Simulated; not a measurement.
# MnV, r2SCANh: a self-consistent calculation at fixed positions

Program: an electronic-structure code (development build), plane waves with its own PAW datasets. The cell is strained, with displaced atoms. It was generated, and needn't be a real material.

## Input

Lengths are in Å, energies in eV and positions fractional. Keys for the starting density, mixing and convergence are left out.

```yaml
crystal:
  lattice:
    - [2.969467, 0.050674, 0.064012]
    - [0.050674, 2.897551, 0.004605]
    - [0.064012, 0.004605, 2.796739]
  atoms:
    - { symbol: Mn, position: [0.036304, 0.012264, 0.117972], spin: 4.5 }
    - { symbol: V, position: [0.517986, 0.511075, 0.462808], spin: 2.0 }
kpoints:
  mp_grid: { grid: [6, 6, 6], shift: [0, 0, 0] }
magnetization:
  spin_polarized: true
scf:
  occupations: { method: fermi_dirac, width: 0.1393 }
hamiltonian:
  pseudopotentials: { kind: paw }
  xc: r2scanh
basis:
  ecutwfc: 500
```

## Result

- Free energy: -6818.9472 eV per cell, -3409.4736 eV per atom (its zero depends on the PAW datasets)
- Energy extrapolated to zero smearing: -6818.9230 eV per cell
- Valence electrons: 28
- k-points at the start of the run: 112
- Spin: collinear
- Total spin moment of the cell: about 0.3 μB

Electrons near each atom are the smooth valence density's integral over a sphere (radii in Å: Mn 1.40, V 1.40). The spheres may overlap, only waves up to 11 Å⁻¹ are summed, and the values aren't ionic charges. The spin moments are the program's own, from other spheres that don't overlap.

| Atom | Electrons | Spin moment, μB |
|---|---|---|
| Mn 1 | 15.19 | 2.57 |
| V 2 | 12.87 | -1.75 |

Long-wave Fourier components of the smooth valence density, as its integral over the cell times exp(-iG·r), in electrons:

| h k l | d, Å | Re | Im |
|---|---|---|---|
| 1 0 0 | 2.966 | 1.84 | -1.41 |
| 0 1 0 | 2.896 | 2.04 | -0.22 |
| 0 0 1 | 2.795 | -0.39 | -8.62 |
| 1 1 0 | 2.109 | 13.4 | -3.45 |
| 1 0 1 | 2.081 | 10.3 | -5.68 |
| 1 -1 0 | 2.037 | 13.2 | -1.39 |
| 0 1 1 | 2.013 | 10.8 | -4.54 |
| 0 1 -1 | 2.009 | 11.4 | 2.91 |
| 1 0 -1 | 1.990 | 11.8 | 1.72 |
| 1 1 1 | 1.711 | -1.53 | -5.62 |
| 1 -1 1 | 1.669 | -0.61 | -5.52 |
| 1 1 -1 | 1.657 | 1.35 | 4.31 |
| 1 -1 -1 | 1.624 | 0.70 | 4.39 |
| 2 0 0 | 1.483 | 8.05 | -3.04 |

This state isn't known to be the ground state.
